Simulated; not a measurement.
# Ba6Ca3Te3O18, a composed functional: a self-consistent calculation at fixed positions

Program: an electronic-structure code (development build), plane waves with its own PAW datasets. The cell is a slab in vacuum. It was generated, and needn't be a real material.

## Input

Lengths are in Å, energies in eV and positions fractional. Keys for the starting density, mixing and convergence are left out.

```yaml
crystal:
  lattice:
    - [5.829186, 0.0, 0.0]
    - [-2.922472, 5.012566, 0.0]
    - [0.0, 0.0, 30.03156637]
  atoms:
    - { symbol: Ba, position: [0.371936, 0.607673, 0.31967164] }
    - { symbol: Ba, position: [0.675378, 0.294969, 0.48561063] }
    - { symbol: Ba, position: [0.062424, 0.966563, 0.63430359] }
    - { symbol: Ba, position: [0.039836, 0.965578, 0.3968107] }
    - { symbol: Ba, position: [0.34643, 0.589656, 0.55765948] }
    - { symbol: Ba, position: [0.687218, 0.278852, 0.71389975] }
    - { symbol: Ca, position: [0.032513, 0.952796, 0.28303552] }
    - { symbol: Ca, position: [0.374622, 0.648237, 0.43810248] }
    - { symbol: Ca, position: [0.689787, 0.273557, 0.59804458] }
    - { symbol: Te, position: [0.696341, 0.298509, 0.3679944] }
    - { symbol: Te, position: [0.061597, 0.962809, 0.51549491] }
    - { symbol: Te, position: [0.370084, 0.623306, 0.67927143] }
    - { symbol: O, position: [0.847215, 0.143697, 0.32402973] }
    - { symbol: O, position: [0.195123, 0.819534, 0.48009986] }
    - { symbol: O, position: [0.507932, 0.446056, 0.63642777] }
    - { symbol: O, position: [0.407679, 0.162049, 0.32716149] }
    - { symbol: O, position: [0.683746, 0.766335, 0.48273445] }
    - { symbol: O, position: [0.057518, 0.471364, 0.63876038] }
    - { symbol: O, position: [0.523405, 0.416545, 0.3970788] }
    - { symbol: O, position: [0.870822, 0.089353, 0.55317102] }
    - { symbol: O, position: [0.229997, 0.772309, 0.71312196] }
    - { symbol: O, position: [0.00765, 0.439654, 0.39282162] }
    - { symbol: O, position: [0.332345, 0.105806, 0.55838718] }
    - { symbol: O, position: [0.65039, 0.753733, 0.70986205] }
    - { symbol: O, position: [0.520097, 0.974853, 0.4009471] }
    - { symbol: O, position: [0.867459, 0.646437, 0.54996929] }
    - { symbol: O, position: [0.184701, 0.284292, 0.71696448] }
    - { symbol: O, position: [0.867457, 0.594074, 0.32107327] }
    - { symbol: O, position: [0.145483, 0.224811, 0.48409336] }
    - { symbol: O, position: [0.501053, 0.917612, 0.63970831] }
kpoints:
  mp_grid: { grid: [4, 4, 1], shift: [0.5, 0.0, 0.0] }
magnetization:
  spin_polarized: false
scf:
  occupations: { method: fermi_dirac, width: 0.0312 }
  lower_state_search: "off"
hamiltonian:
  pseudopotentials: { kind: paw }
  xc: { exchange: r2scan, correlation: pbe }
efield:
  axis: 3
  dipole_correction: true
basis:
  ecutwfc: 500
```

## Result

- Free energy: -72485.9606 eV per cell, -2416.1987 eV per atom (its zero depends on the PAW datasets)
- Energy extrapolated to zero smearing: -72485.9414 eV per cell
- Valence electrons: 246
- k-points at the start of the run: 8
- Spin: not polarised

Electrons near each atom are the smooth valence density's integral over a sphere (radii in Å: Ba 1.40, Ca 1.40, Te 1.40, O 0.95). The spheres may overlap, only waves up to 11 Å⁻¹ are summed, and the values aren't ionic charges.

| Atom | Electrons |
|---|---|
| Ba 1 | 7.36 |
| Ba 2 | 7.43 |
| Ba 3 | 7.40 |
| Ba 4 | 7.40 |
| Ba 5 | 7.40 |
| Ba 6 | 7.33 |
| Ca 7 | 8.59 |
| Ca 8 | 9.09 |
| Ca 9 | 8.95 |
| Te 10 | 16.09 |
| Te 11 | 16.42 |
| Te 12 | 15.99 |
| O 13 | 5.74 |
| O 14 | 5.96 |
| O 15 | 5.77 |
| O 16 | 5.82 |
| O 17 | 5.76 |
| O 18 | 5.78 |
| O 19 | 5.99 |
| O 20 | 5.79 |
| O 21 | 5.82 |
| O 22 | 5.95 |
| O 23 | 5.88 |
| O 24 | 5.94 |
| O 25 | 5.87 |
| O 26 | 5.82 |
| O 27 | 5.58 |
| O 28 | 5.75 |
| O 29 | 6.07 |
| O 30 | 5.85 |

Long-wave Fourier components of the smooth valence density, as its integral over the cell times exp(-iG·r), in electrons:

| h k l | d, Å | Re | Im |
|---|---|---|---|
| 0 0 1 | 30.032 | -165 | 9.55 |
| 0 0 2 | 15.016 | 15.2 | -1.26 |
| 0 0 3 | 10.011 | 52.8 | -11.5 |
| 0 0 4 | 7.508 | -13.7 | 4.72 |
| 0 0 5 | 6.006 | -35.3 | 16.0 |
| 1 -1 0 | 5.043 | 0.19 | -4.30 |
| 1 0 0 | 5.036 | -4.81 | -6.13 |
| 0 1 0 | 5.013 | 0.91 | -2.98 |
| 0 0 6 | 5.005 | 28.4 | -22.7 |
| 1 -1 1 | 4.973 | -19.3 | 7.11 |
| 1 -1 -1 | 4.973 | 16.2 | 7.58 |
| 1 0 1 | 4.966 | 15.5 | -8.92 |
| 1 0 -1 | 4.966 | -14.1 | 14.7 |
| 0 1 1 | 4.944 | -16.7 | -5.95 |

This state isn't known to be the ground state.
